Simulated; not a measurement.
# Br6Ir2, PBE: a self-consistent calculation at fixed positions

Program: an electronic-structure code (development build), plane waves with its own PAW datasets. The cell matches entry 1527188 of the Crystallography Open Database, at 1.008 times its volume per atom.

## Input

Lengths are in Å, energies in eV and positions fractional. Keys for the starting density, mixing and convergence are left out.

```yaml
crystal:
  lattice:
    - [6.315849, 0.0, 0.0]
    - [3.157925, -5.503811, 0.0]
    - [2.037804, 0.0, -6.020418]
  atoms:
    - { symbol: Br, position: [0.419, 0.656, 0.228] }
    - { symbol: Br, position: [0.925, 0.656, 0.772] }
    - { symbol: Br, position: [0.581, 0.344, 0.772] }
    - { symbol: Br, position: [0.075, 0.344, 0.228] }
    - { symbol: Ir, position: [0.167, 0.666, 0.0] }
    - { symbol: Ir, position: [0.833, 0.334, 0.0] }
    - { symbol: Br, position: [0.233, 0.0, 0.774] }
    - { symbol: Br, position: [0.767, 0.0, 0.226] }
kpoints:
  mp_grid: { grid: [4, 3, 3], shift: [0.5, 0.0, 0.0] }
magnetization:
  spin_polarized: false
scf:
  occupations: { method: fermi_dirac }
  lower_state_search: "off"
hamiltonian:
  pseudopotentials: { kind: paw }
  xc: pbe
basis:
  ecutwfc: 420
```

## Result

- Free energy: -40571.8294 eV per cell, -5071.4787 eV per atom (its zero depends on the PAW datasets)
- Energy extrapolated to zero smearing: -40571.8290 eV per cell
- Valence electrons: 76
- k-points at the start of the run: 18
- Spin: not polarised

Electrons near each atom are the smooth valence density's integral over a sphere (radii in Å: Br 1.40, Ir 1.40). The spheres may overlap, only waves up to 11 Å⁻¹ are summed, and the values aren't ionic charges.

| Atom | Electrons |
|---|---|
| Br 1 | 6.17 |
| Br 2 | 6.17 |
| Br 3 | 6.17 |
| Br 4 | 6.17 |
| Ir 5 | 16.05 |
| Ir 6 | 16.05 |
| Br 7 | 6.14 |
| Br 8 | 6.14 |

Long-wave Fourier components of the smooth valence density, as its integral over the cell times exp(-iG·r), in electrons:

| h k l | d, Å | Re | Im |
|---|---|---|---|
| 0 0 1 | 6.020 | 34.1 | 0.00 |
| 0 1 0 | 5.504 | -15.5 | 0.00 |
| 1 0 0 | 5.256 | 15.2 | 0.00 |
| 1 1 0 | 5.256 | 15.2 | 0.00 |
| 1 0 1 | 4.663 | 13.9 | 0.00 |
| 1 1 1 | 4.663 | 13.9 | 0.00 |
| 0 1 1 | 4.062 | -12.4 | 0.00 |
| 0 1 -1 | 4.062 | -12.4 | 0.00 |
| 1 0 -1 | 3.501 | 10.9 | 0.00 |
| 1 1 -1 | 3.501 | 10.9 | 0.00 |
| 1 -1 0 | 3.128 | -20.3 | 0.00 |
| 1 2 0 | 3.128 | -20.3 | 0.00 |
| 2 1 1 | 3.105 | 18.8 | 0.00 |
| 0 0 2 | 3.010 | 3.72 | 0.00 |

This state isn't known to be the ground state.
